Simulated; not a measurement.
# Se2NaZn2, r2SCAN0: a self-consistent calculation at fixed positions

Program: an electronic-structure code (development build), plane waves with its own PAW datasets. The cell is a known structure type with other elements put in, then strained and with its atoms displaced. It was generated, and needn't be a real material.

## Input

Lengths are in Å, energies in eV and positions fractional. Keys for the starting density, mixing and convergence are left out.

```yaml
crystal:
  lattice:
    - [0.006836, 3.829675, -0.004672]
    - [3.776116, 0.006836, -0.03744]
    - [1.955936, 1.926299, -6.564336]
  atoms:
    - { symbol: Se, position: [0.311629, 0.473562, 0.251141] }
    - { symbol: Se, position: [0.622106, 0.654064, 0.739628] }
    - { symbol: Na, position: [0.98549, 0.994604, 0.011475] }
    - { symbol: Zn, position: [0.746068, 0.278877, 0.51549] }
    - { symbol: Zn, position: [0.253959, 0.765951, 0.495611] }
kpoints:
  mp_grid: { grid: [3, 3, 2], shift: [0, 0, 0] }
magnetization:
  spin_polarized: false
scf:
  occupations: { method: fermi_dirac }
hamiltonian:
  pseudopotentials: { kind: paw }
  xc: r2scan0
basis:
  ecutwfc: 500
```

## Result

The hybrid ran on the mesh above. Its free energy and density were then corrected to a 5×5×3 mesh, by adding the change that an r2SCAN run showed between the two meshes.

- Free energy: -19093.2534 eV per cell, -3818.6507 eV per atom (its zero depends on the PAW datasets)
- Valence electrons: 65
- k-points at the start of the run: 10
- Spin: not polarised

Electrons near each atom are the smooth valence density's integral over a sphere (radii in Å: Se 1.40, Na 1.40, Zn 1.40). The spheres may overlap, only waves up to 11 Å⁻¹ are summed, and the values aren't ionic charges.

| Atom | Electrons |
|---|---|
| Se 1 | 15.25 |
| Se 2 | 15.26 |
| Na 3 | 8.30 |
| Zn 4 | 11.60 |
| Zn 5 | 11.60 |

Long-wave Fourier components of the smooth valence density, as its integral over the cell times exp(-iG·r), in electrons:

| h k l | d, Å | Re | Im |
|---|---|---|---|
| 0 0 1 | 6.542 | -14.7 | 0.10 |
| 1 0 1 | 3.678 | -12.8 | -4.47 |
| 1 0 0 | 3.673 | -6.79 | -2.23 |
| 0 1 1 | 3.647 | -2.51 | 3.95 |
| 0 1 0 | 3.609 | -12.5 | 8.33 |
| 0 0 2 | 3.271 | 1.37 | -3.56 |
| 0 1 2 | 2.883 | 21.5 | -6.48 |
| 1 0 2 | 2.881 | 20.8 | 3.00 |
| 1 0 -1 | 2.874 | 25.7 | 4.33 |
| 0 1 -1 | 2.827 | 16.9 | -4.22 |
| 1 1 1 | 2.693 | 10.7 | -0.20 |
| 1 -1 0 | 2.684 | 5.77 | 8.69 |
| 1 1 2 | 2.505 | 18.9 | -2.98 |
| 1 -1 -1 | 2.494 | 14.0 | -1.13 |

This state isn't known to be the ground state.
